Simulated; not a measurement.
# Sr6Pt4, a composed functional: a self-consistent calculation at fixed positions

Program: an electronic-structure code (development build), plane waves with its own PAW datasets. The cell is a known structure type with other elements put in, at an estimated volume, with no exact symmetry. It was generated, and needn't be a real material.

## Input

Lengths are in Å, energies in eV and positions fractional. Keys for the starting density, mixing and convergence are left out.

```yaml
crystal:
  lattice:
    - [2.34835288, 4.03787397, 0.02282695]
    - [-2.249194, 3.98062378, 0.11818367]
    - [-0.28514809, 0.24344919, 13.34869188]
  atoms:
    - { symbol: Sr, position: [0.007387, 0.015048, 0.248368] }
    - { symbol: Sr, position: [0.011058, 0.002204, 0.744956] }
    - { symbol: Pt, position: [0.350342, 0.317546, 0.139866] }
    - { symbol: Pt, position: [0.668804, 0.665192, 0.644868] }
    - { symbol: Pt, position: [0.33787, 0.316182, 0.356714] }
    - { symbol: Pt, position: [0.671535, 0.673329, 0.860403] }
    - { symbol: Sr, position: [0.349406, 0.346154, 0.931487] }
    - { symbol: Sr, position: [0.675249, 0.659226, 0.431392] }
    - { symbol: Sr, position: [0.32984, 0.34051, 0.567098] }
    - { symbol: Sr, position: [0.676728, 0.652995, 0.066985] }
kpoints:
  mp_grid: { grid: [5, 5, 2], shift: [0.0, 0.0, 0.5] }
magnetization:
  spin_polarized: false
scf:
  occupations: { method: fermi_dirac }
  lower_state_search: "off"
hamiltonian:
  pseudopotentials: { kind: paw }
  xc: { exchange: pbe, correlation: pbe }
basis:
  ecutwfc: 420
```

## Result

- Free energy: -71360.8604 eV per cell, -7136.0860 eV per atom (its zero depends on the PAW datasets)
- Energy extrapolated to zero smearing: -71360.8166 eV per cell
- Valence electrons: 132
- k-points at the start of the run: 25
- Spin: not polarised

Electrons near each atom are the smooth valence density's integral over a sphere (radii in Å: Sr 1.40, Pt 1.40). The spheres may overlap, only waves up to 11 Å⁻¹ are summed, and the values aren't ionic charges.

| Atom | Electrons |
|---|---|
| Sr 1 | 8.21 |
| Sr 2 | 8.21 |
| Pt 3 | 17.16 |
| Pt 4 | 17.16 |
| Pt 5 | 17.15 |
| Pt 6 | 17.16 |
| Sr 7 | 8.36 |
| Sr 8 | 8.34 |
| Sr 9 | 8.34 |
| Sr 10 | 8.36 |

Long-wave Fourier components of the smooth valence density, as its integral over the cell times exp(-iG·r), in electrons:

| h k l | d, Å | Re | Im |
|---|---|---|---|
| 0 0 1 | 13.333 | 0.55 | 0.09 |
| 0 0 2 | 6.667 | -8.32 | -0.40 |
| 0 0 3 | 4.444 | 1.51 | -0.29 |
| 1 0 0 | 4.030 | -28.0 | 1.18 |
| 1 1 0 | 4.006 | -27.7 | -0.87 |
| 0 1 0 | 3.941 | -25.3 | -1.75 |
| 1 0 -1 | 3.878 | 25.1 | -0.12 |
| 1 1 1 | 3.876 | 26.4 | 1.24 |
| 1 0 1 | 3.838 | -27.7 | 2.07 |
| 0 1 1 | 3.837 | -29.4 | -1.25 |
| 1 1 -1 | 3.799 | -24.9 | 0.42 |
| 0 1 -1 | 3.724 | 28.1 | 1.93 |
| 1 1 2 | 3.491 | -11.9 | 0.01 |
| 1 0 -2 | 3.479 | -12.5 | 0.62 |

This state isn't known to be the ground state.
